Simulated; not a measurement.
# Ni2LiGe, r2SCAN +U: a self-consistent calculation at fixed positions

Program: an electronic-structure code (development build), plane waves with its own PAW datasets. The cell is a known structure type with other elements put in, then strained and with its atoms displaced. It was generated, and needn't be a real material.

## Input

Lengths are in Å, energies in eV and positions fractional. Keys for the starting density, mixing and convergence are left out.

```yaml
crystal:
  lattice:
    - [-0.085681, 2.802377, 2.860429]
    - [2.76339, -0.054486, 2.829235]
    - [2.714277, 2.722069, -0.005373]
  atoms:
    - { symbol: Ni, position: [0.236482, 0.263626, 0.300347] }
    - { symbol: Ni, position: [0.744412, 0.781773, 0.746317] }
    - { symbol: Li, position: [0.433695, 0.545843, 0.539113] }
    - { symbol: Ge, position: [0.982503, 0.998237, 0.010213] }
kpoints:
  mp_grid: { grid: [5, 6, 6], shift: [0.0, 0.5, 0.5] }
magnetization:
  spin_polarized: false
scf:
  occupations: { method: fermi_dirac }
  lower_state_search: "off"
hamiltonian:
  pseudopotentials: { kind: paw }
  xc: r2scan
  hubbard:
    projectors: all-electron-ortho-atomic
    sites: [{ species: Ni, l: d, u_eff: 5.9 }]
basis:
  ecutwfc: 500
```

## Result

- Free energy: -16194.6968 eV per cell, -4048.6742 eV per atom (its zero depends on the PAW datasets)
- Energy extrapolated to zero smearing: -16194.6717 eV per cell
- Valence electrons: 53
- k-points at the start of the run: 90
- Spin: not polarised

Electrons near each atom are the smooth valence density's integral over a sphere (radii in Å: Ni 1.38, Li 1.40, Ge 1.40). The spheres may overlap, only waves up to 11 Å⁻¹ are summed, and the values aren't ionic charges.

| Atom | Electrons |
|---|---|
| Ni 1 | 17.97 |
| Ni 2 | 17.97 |
| Li 3 | 3.52 |
| Ge 4 | 13.35 |

Eigenvalues of the Hubbard occupation matrices (for one spin):

- Ni 1 3d: 0.90 0.90 0.92 0.93 0.93
- Ni 2 3d: 0.90 0.91 0.91 0.93 0.93

Long-wave Fourier components of the smooth valence density, as the integral over the cell of the density times exp(-iG·r), in electrons:

| h k l | d, Å | Re | Im |
|---|---|---|---|
| 1 0 0 | 3.316 | 9.02 | 0.34 |
| 0 1 0 | 3.268 | 9.82 | 0.45 |
| 0 0 1 | 3.190 | 3.28 | 0.55 |
| 1 1 1 | 3.182 | 10.4 | 0.23 |
| 1 1 0 | 2.847 | -15.5 | 3.60 |
| 1 0 1 | 2.787 | -15.1 | 3.03 |
| 0 1 1 | 2.779 | -14.4 | 6.10 |
| 1 -1 0 | 2.017 | 29.3 | 5.96 |
| 1 0 -1 | 2.002 | 28.6 | 6.42 |
| 2 1 1 | 2.000 | 29.4 | -1.91 |
| 0 1 -1 | 1.983 | 29.1 | 0.56 |
| 1 2 1 | 1.976 | 28.0 | -7.68 |
| 1 1 2 | 1.922 | 26.7 | -7.81 |
| 2 1 0 | 1.728 | 3.09 | 0.83 |

This state isn't known to be the ground state. Spin polarisation was switched off, and a magnetic state may lie much lower.
